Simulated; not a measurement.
# PrSi2Ir2, r2SCAN: a self-consistent calculation at fixed positions

Program: an electronic-structure code (development build), plane waves with its own PAW datasets. The cell is a known structure type with other elements put in, then strained and with its atoms displaced. It was generated, and needn't be a real material.

## Input

Lengths are in Å, energies in eV and positions fractional. Keys for the starting density, mixing and convergence are left out.

```yaml
crystal:
  lattice:
    - [-0.076543, 4.011107, 0.084072]
    - [4.017944, -0.076543, 0.024251]
    - [1.940615, 1.862987, -4.861849]
  atoms:
    - { symbol: Pr, position: [0.96782, 0.970504, 0.989279] }
    - { symbol: Si, position: [0.364339, 0.390119, 0.226862] }
    - { symbol: Si, position: [0.608409, 0.613744, 0.766698] }
    - { symbol: Ir, position: [0.680689, 0.218467, 0.520776] }
    - { symbol: Ir, position: [0.213929, 0.752386, 0.507853] }
kpoints:
  mp_grid: { grid: [5, 5, 4], shift: [0.5, 0.0, 0.0] }
magnetization:
  spin_polarized: false
scf:
  occupations: { method: gaussian, width: 0.1841 }
  lower_state_search: standard
hamiltonian:
  pseudopotentials: { kind: paw }
  xc: r2scan
basis:
  ecutwfc: 500
```

## Result

- Free energy: -32127.9071 eV per cell, -6425.5814 eV per atom (its zero depends on the PAW datasets)
- Energy extrapolated to zero smearing: -32127.8452 eV per cell
- Valence electrons: 55
- k-points at the start of the run: 51
- Spin: not polarised

Electrons near each atom are the smooth valence density's integral over a sphere (radii in Å: Pr 1.40, Si 1.40, Ir 1.40). The spheres may overlap, only waves up to 11 Å⁻¹ are summed, and the values aren't ionic charges.

| Atom | Electrons |
|---|---|
| Pr 1 | 10.55 |
| Si 2 | 4.11 |
| Si 3 | 4.41 |
| Ir 4 | 16.42 |
| Ir 5 | 16.39 |

Long-wave Fourier components of the smooth valence density, as its integral over the cell times exp(-iG·r), in electrons:

| h k l | d, Å | Re | Im |
|---|---|---|---|
| 0 0 1 | 4.912 | -17.7 | 3.14 |
| 1 0 0 | 3.766 | 2.24 | 0.46 |
| 0 1 0 | 3.735 | 7.00 | 1.65 |
| 0 1 1 | 3.700 | 2.84 | 1.83 |
| 1 0 1 | 3.656 | 5.68 | 1.99 |
| 1 -1 0 | 2.892 | -11.6 | -4.34 |
| 1 1 1 | 2.783 | -11.1 | -3.69 |
| 1 0 -1 | 2.590 | 7.31 | 1.64 |
| 0 1 -1 | 2.555 | 2.45 | 0.04 |
| 0 1 2 | 2.522 | 4.95 | 1.29 |
| 1 -1 -1 | 2.516 | 19.6 | 5.08 |
| 1 0 2 | 2.484 | 3.94 | 1.34 |
| 1 -1 1 | 2.470 | 19.8 | 2.74 |
| 1 1 0 | 2.463 | 17.8 | 7.85 |

This state isn't known to be the ground state.
